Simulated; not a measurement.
# Te4K4Sc2, a composed functional: a self-consistent calculation at fixed positions

Program: an electronic-structure code (development build), plane waves with its own PAW datasets. The cell is a known structure type with other elements put in, then strained and with its atoms displaced. It was generated, and needn't be a real material.

## Input

Lengths are in Å, energies in eV and positions fractional. Keys for the starting density, mixing and convergence are left out.

```yaml
crystal:
  lattice:
    - [0.047852, 0.051135, 7.302956]
    - [7.549903, 0.072361, 0.052064]
    - [3.819269, 7.156082, -3.572976]
  atoms:
    - { symbol: Te, position: [0.868167, 0.357953, 0.735778] }
    - { symbol: Te, position: [0.104655, 0.705714, 0.224306] }
    - { symbol: Te, position: [0.600696, 0.076231, 0.218377] }
    - { symbol: Te, position: [0.340349, 0.957348, 0.742001] }
    - { symbol: K, position: [0.177307, 0.178411, 0.290209] }
    - { symbol: K, position: [0.827408, 0.804932, 0.717689] }
    - { symbol: K, position: [0.335595, 0.43343, 0.713902] }
    - { symbol: K, position: [0.639251, 0.594816, 0.265514] }
    - { symbol: Sc, position: [0.257345, 0.007916, 0.0175] }
    - { symbol: Sc, position: [0.772678, 0.063177, 0.959144] }
kpoints:
  mp_grid: { grid: [2, 2, 2], shift: [0, 0, 0] }
magnetization:
  spin_polarized: false
scf:
  occupations: { method: fermi_dirac }
hamiltonian:
  pseudopotentials: { kind: paw }
  xc:
    exchange: pbe
    correlation: pbe
    exx: [{ coeff: 0.203, omega: 0.85 }, { coeff: 0.076 }]
basis:
  ecutwfc: 420
```

## Result

The hybrid ran on the mesh above. Its free energy and density were then corrected to a 3×3×3 mesh, by adding the change that a PBE run showed between the two meshes.

- Free energy: -38367.3200 eV per cell, -3836.7320 eV per atom (its zero depends on the PAW datasets)
- Valence electrons: 122
- k-points at the start of the run: 8
- Spin: not polarised

Electrons near each atom are the smooth valence density's integral over a sphere (radii in Å: Te 1.40, K 1.40, Sc 1.40). The spheres may overlap, only waves up to 11 Å⁻¹ are summed, and the values aren't ionic charges.

| Atom | Electrons |
|---|---|
| Te 1 | 14.25 |
| Te 2 | 14.19 |
| Te 3 | 14.23 |
| Te 4 | 14.16 |
| K 5 | 7.84 |
| K 6 | 7.82 |
| K 7 | 7.84 |
| K 8 | 7.83 |
| Sc 9 | 9.57 |
| Sc 10 | 9.53 |

Long-wave Fourier components of the smooth valence density, as its integral over the cell times exp(-iG·r), in electrons:

| h k l | d, Å | Re | Im |
|---|---|---|---|
| 0 0 1 | 7.144 | 16.1 | 1.73 |
| 0 1 1 | 6.727 | 29.7 | -5.49 |
| 0 1 0 | 6.622 | 24.4 | -2.80 |
| 1 0 0 | 6.540 | 0.85 | -2.72 |
| 1 0 -1 | 6.465 | 2.96 | -2.90 |
| 1 1 0 | 5.283 | -6.84 | -3.22 |
| 1 -1 -1 | 5.214 | -4.09 | -0.23 |
| 1 1 1 | 4.296 | 25.2 | 3.70 |
| 1 -1 -2 | 4.218 | 23.3 | 1.27 |
| 1 -1 0 | 4.205 | -20.3 | -11.8 |
| 1 1 -1 | 4.201 | -15.8 | 3.88 |
| 0 1 2 | 4.063 | 13.9 | -3.57 |
| 1 0 1 | 4.015 | -2.80 | 3.79 |
| 0 1 -1 | 3.994 | 9.43 | 1.71 |

This state isn't known to be the ground state.
